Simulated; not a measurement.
# Co2BrO6Na7, PBEsol: a self-consistent calculation at fixed positions

Program: an electronic-structure code (development build), plane waves with its own PAW datasets. The cell is a known structure type with other elements put in, then strained and with its atoms displaced. It was generated, and needn't be a real material.

## Input

Lengths are in Å, energies in eV and positions fractional. Keys for the starting density, mixing and convergence are left out.

```yaml
crystal:
  lattice:
    - [0.028355, 4.229778, -0.014027]
    - [5.284397, -2.079747, -0.065762]
    - [0.333912, 0.035617, -10.5455]
  atoms:
    - { symbol: Co, position: [0.59002, 0.168521, 0.756039] }
    - { symbol: Co, position: [0.414386, 0.834421, 0.244618] }
    - { symbol: Br, position: [0.001225, 0.00088, 0.999099] }
    - { symbol: O, position: [0.671664, 0.351423, 0.606706] }
    - { symbol: O, position: [0.310791, 0.652914, 0.395117] }
    - { symbol: O, position: [0.323568, 0.636221, 0.108112] }
    - { symbol: O, position: [0.691495, 0.3718, 0.89309] }
    - { symbol: Na, position: [0.272704, 0.549188, 0.897601] }
    - { symbol: Na, position: [0.722188, 0.459216, 0.104939] }
    - { symbol: Na, position: [0.497114, 0.999435, 0.498199] }
    - { symbol: Na, position: [0.852235, 0.706842, 0.72289] }
    - { symbol: Na, position: [0.136941, 0.287754, 0.278287] }
    - { symbol: O, position: [0.410849, 0.830345, 0.734452] }
    - { symbol: O, position: [0.585321, 0.166229, 0.268521] }
    - { symbol: Na, position: [0.24671, 0.47831, 0.593627] }
    - { symbol: Na, position: [0.768505, 0.531245, 0.405002] }
kpoints:
  mp_grid: { grid: [5, 4, 2], shift: [0.0, 0.0, 0.0] }
magnetization:
  spin_polarized: false
scf:
  occupations: { method: cold, width: 0.0129 }
  lower_state_search: "off"
hamiltonian:
  pseudopotentials: { kind: paw }
  xc: pbesol
basis:
  ecutwfc: 420
```

## Result

- Free energy: -26618.9719 eV per cell, -1663.6857 eV per atom (its zero depends on the PAW datasets)
- Energy extrapolated to zero smearing: -26618.9715 eV per cell
- Valence electrons: 140
- k-points at the start of the run: 22
- Spin: not polarised

Electrons near each atom are the smooth valence density's integral over a sphere (radii in Å: Co 1.39, Br 1.40, O 0.95, Na 1.40). The spheres may overlap, only waves up to 11 Å⁻¹ are summed, and the values aren't ionic charges.

| Atom | Electrons |
|---|---|
| Co 1 | 17.37 |
| Co 2 | 17.49 |
| Br 3 | 5.98 |
| O 4 | 5.65 |
| O 5 | 5.65 |
| O 6 | 5.52 |
| O 7 | 5.51 |
| Na 8 | 8.49 |
| Na 9 | 8.48 |
| Na 10 | 8.50 |
| Na 11 | 8.57 |
| Na 12 | 8.55 |
| O 13 | 5.61 |
| O 14 | 5.63 |
| Na 15 | 8.60 |
| Na 16 | 8.60 |

Long-wave Fourier components of the smooth valence density, as its integral over the cell times exp(-iG·r), in electrons:

| h k l | d, Å | Re | Im |
|---|---|---|---|
| 0 0 1 | 10.540 | -5.68 | -0.18 |
| 0 1 0 | 5.293 | -15.0 | 1.01 |
| 0 0 2 | 5.270 | -27.6 | 0.62 |
| 0 1 1 | 4.819 | 9.08 | -0.67 |
| 0 1 -1 | 4.647 | -12.5 | 0.70 |
| 1 0 0 | 3.945 | -36.3 | 0.22 |
| 1 -1 0 | 3.910 | -37.4 | -0.23 |
| 0 1 2 | 3.822 | -14.6 | 0.99 |
| 1 0 1 | 3.723 | -7.34 | 0.17 |
| 1 -1 -1 | 3.679 | -5.88 | 0.08 |
| 1 0 -1 | 3.668 | 22.2 | 0.75 |
| 1 -1 1 | 3.653 | 21.9 | 0.57 |
| 0 1 -2 | 3.653 | -17.3 | -0.10 |
| 0 0 3 | 3.513 | 1.51 | -0.18 |

This state isn't known to be the ground state.
